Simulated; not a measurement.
# GeCu2Se4Cd, LDA +U: a self-consistent calculation at fixed positions

Program: an electronic-structure code (development build), plane waves with its own PAW datasets. The cell matches entry 1531472 of the Crystallography Open Database, at 0.998 times its volume per atom.

## Input

Lengths are in Å, energies in eV and positions fractional. Keys for the starting density, mixing and convergence are left out.

```yaml
crystal:
  lattice:
    - [0.0, 5.744412, 0.0]
    - [5.744412, 0.0, 0.0]
    - [2.872206, 2.872206, -5.523008]
  atoms:
    - { symbol: Ge, position: [0.5, 0.5, 0.0] }
    - { symbol: Cu, position: [0.25, 0.75, 0.5], spin: 1, spin_axis: [-0.76213, -0.36241, 0.53649] }
    - { symbol: Cu, position: [0.75, 0.25, 0.5], spin: 1, spin_axis: [-0.84523, 0.22357, 0.48538] }
    - { symbol: Se, position: [0.4042, 0.4042, 0.7326] }
    - { symbol: Se, position: [0.5958, 0.1368, 0.2674] }
    - { symbol: Se, position: [0.8632, 0.8632, 0.7326] }
    - { symbol: Se, position: [0.1368, 0.5958, 0.2674] }
    - { symbol: Cd, position: [0.0, 0.0, 0.0] }
kpoints:
  mp_grid: { grid: [4, 4, 3], shift: [0.0, 0.0, 0.0] }
magnetization:
  noncollinear: true
  spin_orbit: false
scf:
  occupations: { method: fermi_dirac }
hamiltonian:
  pseudopotentials: { kind: paw }
  xc: lda
  hubbard:
    projectors: all-electron-ortho-atomic
    sites: [{ species: Cu, l: d, u_eff: 1.76 }]
total_charge: -2
basis:
  ecutwfc: 420
```

## Result

- Free energy: -46960.2915 eV per cell, -5870.0364 eV per atom (its zero depends on the PAW datasets)
- Energy extrapolated to zero smearing: -46960.2614 eV per cell
- Valence electrons: 138
- k-points at the start of the run: 48
- Spin: spinor wavefunctions, with every site's spin moment under 0.01 μB

Electrons near each atom are the smooth valence density's integral over a sphere (radii in Å: Ge 1.40, Cu 1.40, Se 1.40, Cd 1.40). The spheres may overlap, only waves up to 11 Å⁻¹ are summed, and the values aren't ionic charges.

| Atom | Electrons |
|---|---|
| Ge 1 | 13.30 |
| Cu 2 | 18.76 |
| Cu 3 | 18.76 |
| Se 4 | 15.28 |
| Se 5 | 15.28 |
| Se 6 | 15.28 |
| Se 7 | 15.28 |
| Cd 8 | 18.91 |

Eigenvalues of the Hubbard occupation matrices (spin and orbital together):

- Cu 2 3d: 0.98 0.98 0.99 0.99 0.99 0.99 0.99 0.99 0.99 0.99
- Cu 3 3d: 0.98 0.98 0.99 0.99 0.99 0.99 0.99 0.99 0.99 0.99

Long-wave Fourier components of the smooth valence density, as its integral over the cell times exp(-iG·r), in electrons:

| h k l | d, Å | Re | Im |
|---|---|---|---|
| 0 0 1 | 5.523 | -11.3 | 0.00 |
| 0 1 0 | 5.096 | 0.41 | 0.00 |
| 0 1 1 | 5.096 | 0.41 | 0.00 |
| 1 0 0 | 5.096 | 0.41 | 0.00 |
| 1 0 1 | 5.096 | 0.41 | 0.00 |
| 1 1 1 | 4.062 | -4.79 | 0.00 |
| 1 -1 0 | 4.062 | -4.79 | 0.00 |
| 1 1 0 | 3.272 | 54.5 | 45.0 |
| 1 1 2 | 3.272 | 54.5 | -45.0 |
| 1 -1 1 | 3.272 | 54.5 | 45.0 |
| 1 -1 -1 | 3.272 | 54.5 | -45.0 |
| 0 1 2 | 3.100 | 8.54 | 0.00 |
| 0 1 -1 | 3.100 | 8.54 | 0.00 |
| 1 0 2 | 3.100 | 8.54 | 0.00 |

This state isn't known to be the ground state.
